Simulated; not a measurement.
# Tb3Mn3SiGa2, PBE: a self-consistent calculation at fixed positions

Program: an electronic-structure code (development build), plane waves with its own PAW datasets. The cell matches entry 1532926 of the Crystallography Open Database, at 0.972 times its volume per atom.

## Input

Lengths are in Å, energies in eV and positions fractional. Keys for the starting density, mixing and convergence are left out.

```yaml
crystal:
  lattice:
    - [6.923248, 0.0, 0.0]
    - [-3.461624, 5.995711, 0.0]
    - [0.0, 0.0, 4.233185]
  atoms:
    - { symbol: Tb, position: [0.564, 0.0, 0.5] }
    - { symbol: Tb, position: [0.436, 0.436, 0.5] }
    - { symbol: Tb, position: [1.0, 0.564, 0.5] }
    - { symbol: Mn, position: [0.244, 0.0, 0.0] }
    - { symbol: Mn, position: [0.756, 0.756, 0.0] }
    - { symbol: Mn, position: [0.0, 0.244, 0.0] }
    - { symbol: Si, position: [0.0, 0.0, 0.5] }
    - { symbol: Ga, position: [0.3333, 0.6667, 0.0] }
    - { symbol: Ga, position: [0.6667, 0.3333, 0.0] }
kpoints:
  mp_grid: { grid: [3, 3, 4], shift: [0.0, 0.0, 0.0] }
magnetization:
  spin_polarized: false
scf:
  occupations: { method: fermi_dirac }
  lower_state_search: "off"
hamiltonian:
  pseudopotentials: { kind: paw }
  xc: pbe
basis:
  ecutwfc: 420
```

## Result

- Free energy: -49714.3443 eV per cell, -5523.8160 eV per atom (its zero depends on the PAW datasets)
- Energy extrapolated to zero smearing: -49713.0798 eV per cell
- Valence electrons: 132
- k-points at the start of the run: 12
- Spin: not polarised

Electrons near each atom are the smooth valence density's integral over a sphere (radii in Å: Tb 1.40, Mn 1.40, Si 1.40, Ga 1.40). The spheres may overlap, only waves up to 11 Å⁻¹ are summed, and the values aren't ionic charges.

| Atom | Electrons |
|---|---|
| Tb 1 | 16.92 |
| Tb 2 | 16.91 |
| Tb 3 | 16.92 |
| Mn 4 | 14.29 |
| Mn 5 | 14.29 |
| Mn 6 | 14.29 |
| Si 7 | 3.20 |
| Ga 8 | 12.23 |
| Ga 9 | 12.23 |

Long-wave Fourier components of the smooth valence density, as its integral over the cell times exp(-iG·r), in electrons:

| h k l | d, Å | Re | Im |
|---|---|---|---|
| 0 1 0 | 5.996 | -7.98 | 0.00 |
| 1 0 0 | 5.996 | -7.98 | 0.00 |
| 1 -1 0 | 5.996 | -7.99 | 0.00 |
| 0 0 1 | 4.233 | 13.0 | 0.00 |
| 1 1 0 | 3.462 | -4.07 | -2.37 |
| 1 -2 0 | 3.462 | -4.07 | -2.37 |
| 2 -1 0 | 3.462 | -4.07 | 2.37 |
| 0 1 1 | 3.458 | 11.6 | 0.00 |
| 0 1 -1 | 3.458 | 11.6 | 0.00 |
| 1 0 1 | 3.458 | 11.6 | 0.00 |
| 1 0 -1 | 3.458 | 11.6 | 0.00 |
| 1 -1 1 | 3.458 | 11.6 | 0.00 |
| 1 -1 -1 | 3.458 | 11.6 | 0.00 |
| 0 2 0 | 2.998 | 9.38 | 0.00 |

This state isn't known to be the ground state.
